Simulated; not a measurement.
# Ta2ZrV3, PBE: a self-consistent calculation at fixed positions

Program: an electronic-structure code (development build), plane waves with its own PAW datasets. The cell is a crystal's, with a point defect. It was generated, and needn't be a real material.

## Input

Lengths are in Å, energies in eV and positions fractional. Keys for the starting density, mixing and convergence are left out.

```yaml
crystal:
  lattice:
    - [0.028667, 3.62177, 3.648431]
    - [3.694481, -0.013428, 3.690525]
    - [3.68492, 3.654304, -0.003867]
  atoms:
    - { symbol: Ta, position: [0.004124, 0.985451, 0.008471] }
    - { symbol: Ta, position: [0.248884, 0.247941, 0.261778] }
    - { symbol: Zr, position: [0.626812, 0.614231, 0.629363] }
    - { symbol: V, position: [0.130608, 0.633137, 0.619056] }
    - { symbol: V, position: [0.635051, 0.622424, 0.109289] }
    - { symbol: V, position: [0.623832, 0.127228, 0.630527] }
kpoints:
  mp_grid: { grid: [4, 4, 4], shift: [0.5, 0.0, 0.5] }
magnetization:
  spin_polarized: false
scf:
  occupations: { method: fermi_dirac }
  lower_state_search: "off"
hamiltonian:
  pseudopotentials: { kind: paw }
  xc: pbe
basis:
  ecutwfc: 420
```

## Result

- Free energy: -32784.7557 eV per cell, -5464.1260 eV per atom (its zero depends on the PAW datasets)
- Energy extrapolated to zero smearing: -32784.6249 eV per cell
- Valence electrons: 77
- k-points at the start of the run: 32
- Spin: not polarised

Electrons near each atom are the smooth valence density's integral over a sphere (radii in Å: Ta 1.40, Zr 1.40, V 1.40). The spheres may overlap, only waves up to 11 Å⁻¹ are summed, and the values aren't ionic charges.

| Atom | Electrons |
|---|---|
| Ta 1 | 11.06 |
| Ta 2 | 11.06 |
| Zr 3 | 10.72 |
| V 4 | 12.54 |
| V 5 | 12.51 |
| V 6 | 12.50 |

Long-wave Fourier components of the smooth valence density, as its integral over the cell times exp(-iG·r), in electrons:

| h k l | d, Å | Re | Im |
|---|---|---|---|
| 0 1 0 | 4.255 | -4.20 | 4.63 |
| 0 0 1 | 4.241 | -3.90 | 4.48 |
| 1 1 1 | 4.235 | -6.80 | -6.29 |
| 1 0 0 | 4.191 | -3.75 | 4.01 |
| 0 1 1 | 3.675 | -0.46 | 2.89 |
| 1 1 0 | 3.671 | 0.83 | 2.52 |
| 1 0 1 | 3.644 | -0.92 | 2.08 |
| 1 2 1 | 2.611 | 13.2 | 0.03 |
| 0 1 -1 | 2.603 | 8.24 | 1.52 |
| 1 1 2 | 2.595 | 13.2 | -2.66 |
| 1 0 -1 | 2.584 | 8.29 | 2.69 |
| 1 -1 0 | 2.581 | 8.11 | -1.90 |
| 2 1 1 | 2.570 | 13.0 | -0.12 |
| 1 2 0 | 2.225 | 10.5 | 12.8 |

This state isn't known to be the ground state.
